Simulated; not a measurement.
# Pb2Br2Os8, PBEsol: a self-consistent calculation at fixed positions

Program: an electronic-structure code (development build), plane waves with its own PAW datasets. The cell is a known structure type with other elements put in, at an estimated volume. It was generated, and needn't be a real material.

## Input

Lengths are in Å, energies in eV and positions fractional. Keys for the starting density, mixing and convergence are left out.

```yaml
crystal:
  lattice:
    - [0.0, 6.34006185, 0.0]
    - [6.34006185, 0.0, 0.0]
    - [3.17003143, 3.17003143, -6.99136274]
  atoms:
    - { symbol: Pb, position: [0.875, 0.625, 0.75] }
    - { symbol: Pb, position: [0.125, 0.375, 0.25] }
    - { symbol: Br, position: [0.375, 0.125, 0.75] }
    - { symbol: Br, position: [0.625, 0.875, 0.25] }
    - { symbol: Os, position: [0.1552, 0.2747, 0.914] }
    - { symbol: Os, position: [0.7747, 0.9308, 0.414] }
    - { symbol: Os, position: [0.4308, 0.8113, 0.914] }
    - { symbol: Os, position: [0.3113, 0.6552, 0.414] }
    - { symbol: Os, position: [0.8448, 0.7253, 0.086] }
    - { symbol: Os, position: [0.2253, 0.0692, 0.586] }
    - { symbol: Os, position: [0.5692, 0.1887, 0.086] }
    - { symbol: Os, position: [0.6887, 0.3448, 0.586] }
kpoints:
  mp_grid: { grid: [3, 3, 3], shift: [0.0, 0.0, 0.0] }
magnetization:
  spin_polarized: false
scf:
  occupations: { method: gaussian, width: 0.0148 }
  lower_state_search: "off"
hamiltonian:
  pseudopotentials: { kind: paw }
  xc: pbesol
basis:
  ecutwfc: 420
```

## Result

- Free energy: -118950.9066 eV per cell, -9912.5756 eV per atom (its zero depends on the PAW datasets)
- Energy extrapolated to zero smearing: -118950.9055 eV per cell
- Valence electrons: 170
- k-points at the start of the run: 6
- Spin: not polarised

Electrons near each atom are the smooth valence density's integral over a sphere (radii in Å: Pb 1.40, Br 1.40, Os 1.40). The spheres may overlap, only waves up to 11 Å⁻¹ are summed, and the values aren't ionic charges.

| Atom | Electrons |
|---|---|
| Pb 1 | 12.00 |
| Pb 2 | 12.00 |
| Br 3 | 8.79 |
| Br 4 | 8.79 |
| Os 5 | 14.81 |
| Os 6 | 14.81 |
| Os 7 | 14.81 |
| Os 8 | 14.81 |
| Os 9 | 14.81 |
| Os 10 | 14.81 |
| Os 11 | 14.81 |
| Os 12 | 14.81 |

Long-wave Fourier components of the smooth valence density, as its integral over the cell times exp(-iG·r), in electrons:

| h k l | d, Å | Re | Im |
|---|---|---|---|
| 0 1 0 | 5.774 | 6.77 | 0.00 |
| 0 1 1 | 5.774 | 6.77 | 0.00 |
| 1 0 0 | 5.774 | -6.77 | 0.00 |
| 1 0 1 | 5.774 | 6.77 | 0.00 |
| 1 1 0 | 3.774 | -29.1 | 0.00 |
| 1 -1 1 | 3.774 | 29.1 | 0.00 |
| 1 -1 -1 | 3.774 | -29.1 | 0.00 |
| 1 1 2 | 3.774 | 29.1 | 0.00 |
| 0 1 -1 | 3.755 | -9.48 | 0.00 |
| 1 0 -1 | 3.755 | -9.48 | 0.00 |
| 0 1 2 | 3.755 | -9.48 | 0.00 |
| 1 0 2 | 3.755 | 9.48 | 0.00 |
| 0 0 2 | 3.496 | 14.6 | 0.00 |
| 0 2 1 | 3.170 | -21.3 | 0.00 |

This state isn't known to be the ground state.
